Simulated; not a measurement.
# RuTm, r2SCAN: a self-consistent calculation at fixed positions

Program: an electronic-structure code (development build), plane waves with its own PAW datasets. The system is an isolated atom, molecule or cluster in a periodic box.

## Input

Lengths are in Å, energies in eV and positions fractional. Keys for the starting density, mixing and convergence are left out.

```yaml
crystal:
  lattice:
    - [11.436035, 0.0, 0.0]
    - [0.0, 8.602954, 0.0]
    - [0.0, 0.0, 15.016315]
  atoms:
    - { symbol: Ru, position: [0.650581, 0.311193, 0.161666] }
    - { symbol: Tm, position: [0.587335, 0.285115, 0.405856] }
kpoints:
  mp_grid: { grid: [1, 1, 1], shift: [0.0, 0.0, 0.0] }
magnetization:
  spin_polarized: false
scf:
  occupations: { method: gaussian, width: 0.2867 }
  lower_state_search: standard
hamiltonian:
  pseudopotentials: { kind: paw }
  xc: r2scan
basis:
  ecutwfc: 500
```

## Result

- Free energy: -18802.7483 eV per cell, -9401.3742 eV per atom (its zero depends on the PAW datasets)
- Energy extrapolated to zero smearing: -18802.3113 eV per cell
- Valence electrons: 39
- k-points at the start of the run: 1
- Spin: not polarised

Electrons near each atom are the smooth valence density's integral over a sphere (radii in Å: Ru 1.40, Tm 1.40). The spheres may overlap, only waves up to 11 Å⁻¹ are summed, and the values aren't ionic charges.

| Atom | Electrons |
|---|---|
| Ru 1 | 14.61 |
| Tm 2 | 20.73 |

Long-wave Fourier components of the smooth valence density, as its integral over the cell times exp(-iG·r), in electrons:

| h k l | d, Å | Re | Im |
|---|---|---|---|
| 0 0 1 | 15.016 | -10.3 | -25.9 |
| 1 0 0 | 11.436 | -27.9 | 24.1 |
| 1 0 1 | 9.098 | 27.4 | 14.9 |
| 1 0 -1 | 9.098 | -6.15 | -20.7 |
| 0 1 0 | 8.603 | -10.3 | -34.8 |
| 0 0 2 | 7.508 | 1.19 | 6.38 |
| 0 1 1 | 7.465 | -22.1 | 17.1 |
| 0 1 -1 | 7.465 | 24.0 | 2.61 |
| 1 1 0 | 6.875 | 28.5 | 18.4 |
| 1 -1 0 | 6.875 | -14.4 | -31.9 |
| 1 0 2 | 6.276 | -2.43 | -9.94 |
| 1 0 -2 | 6.276 | -3.09 | 7.52 |
| 1 1 1 | 6.251 | 6.47 | -30.0 |
| 1 1 -1 | 6.251 | -15.7 | 9.26 |

This state isn't known to be the ground state.
